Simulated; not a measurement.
# Pd3La, PBE: a self-consistent calculation at fixed positions

Program: an electronic-structure code (development build), plane waves with its own PAW datasets. The cell is a crystal's, with a point defect. It was generated, and needn't be a real material.

## Input

Lengths are in Å, energies in eV and positions fractional. Keys for the starting density, mixing and convergence are left out.

```yaml
crystal:
  lattice:
    - [4.280583, -0.045815, 0.032968]
    - [-0.045815, 4.282172, 0.017667]
    - [0.032968, 0.017667, 4.317132]
  atoms:
    - { symbol: Pd, position: [0.993904, 0.576028, 0.545339] }
    - { symbol: Pd, position: [0.470389, 0.039675, 0.490857] }
    - { symbol: La, position: [0.50612, 0.50388, 0.035601] }
    - { symbol: Pd, position: [0.996449, 0.056672, 0.067358] }
kpoints:
  mp_grid: { grid: [4, 4, 4], shift: [0.0, 0.0, 0.5] }
magnetization:
  spin_polarized: false
scf:
  occupations: { method: fermi_dirac }
  lower_state_search: "off"
hamiltonian:
  pseudopotentials: { kind: paw }
  xc: pbe
basis:
  ecutwfc: 420
```

## Result

- Free energy: -27171.5354 eV per cell, -6792.8839 eV per atom (its zero depends on the PAW datasets)
- Energy extrapolated to zero smearing: -27171.5214 eV per cell
- Valence electrons: 65
- k-points at the start of the run: 32
- Spin: not polarised

Electrons near each atom are the smooth valence density's integral over a sphere (radii in Å: Pd 1.40, La 1.40). The spheres may overlap, only waves up to 11 Å⁻¹ are summed, and the values aren't ionic charges.

| Atom | Electrons |
|---|---|
| Pd 1 | 17.20 |
| Pd 2 | 17.25 |
| La 3 | 8.34 |
| Pd 4 | 17.25 |

Long-wave Fourier components of the smooth valence density, as its integral over the cell times exp(-iG·r), in electrons:

| h k l | d, Å | Re | Im |
|---|---|---|---|
| 0 0 1 | 4.317 | -8.86 | -4.15 |
| 0 1 0 | 4.281 | 8.28 | -1.83 |
| 1 0 0 | 4.279 | 8.27 | -1.54 |
| 1 0 1 | 3.063 | 6.90 | 2.23 |
| 1 -1 0 | 3.060 | -5.87 | -6.51 |
| 0 1 1 | 3.053 | 1.33 | -13.2 |
| 0 1 -1 | 3.027 | 8.07 | 1.28 |
| 1 0 -1 | 3.016 | 7.10 | 2.04 |
| 1 1 0 | 2.995 | -7.16 | 1.62 |
| 1 -1 1 | 2.502 | 30.8 | 5.84 |
| 1 -1 -1 | 2.490 | 25.4 | 18.2 |
| 1 1 1 | 2.480 | 26.8 | -14.0 |
| 1 1 -1 | 2.442 | 31.1 | -1.39 |
| 0 0 2 | 2.158 | 22.2 | -10.5 |

This state isn't known to be the ground state.
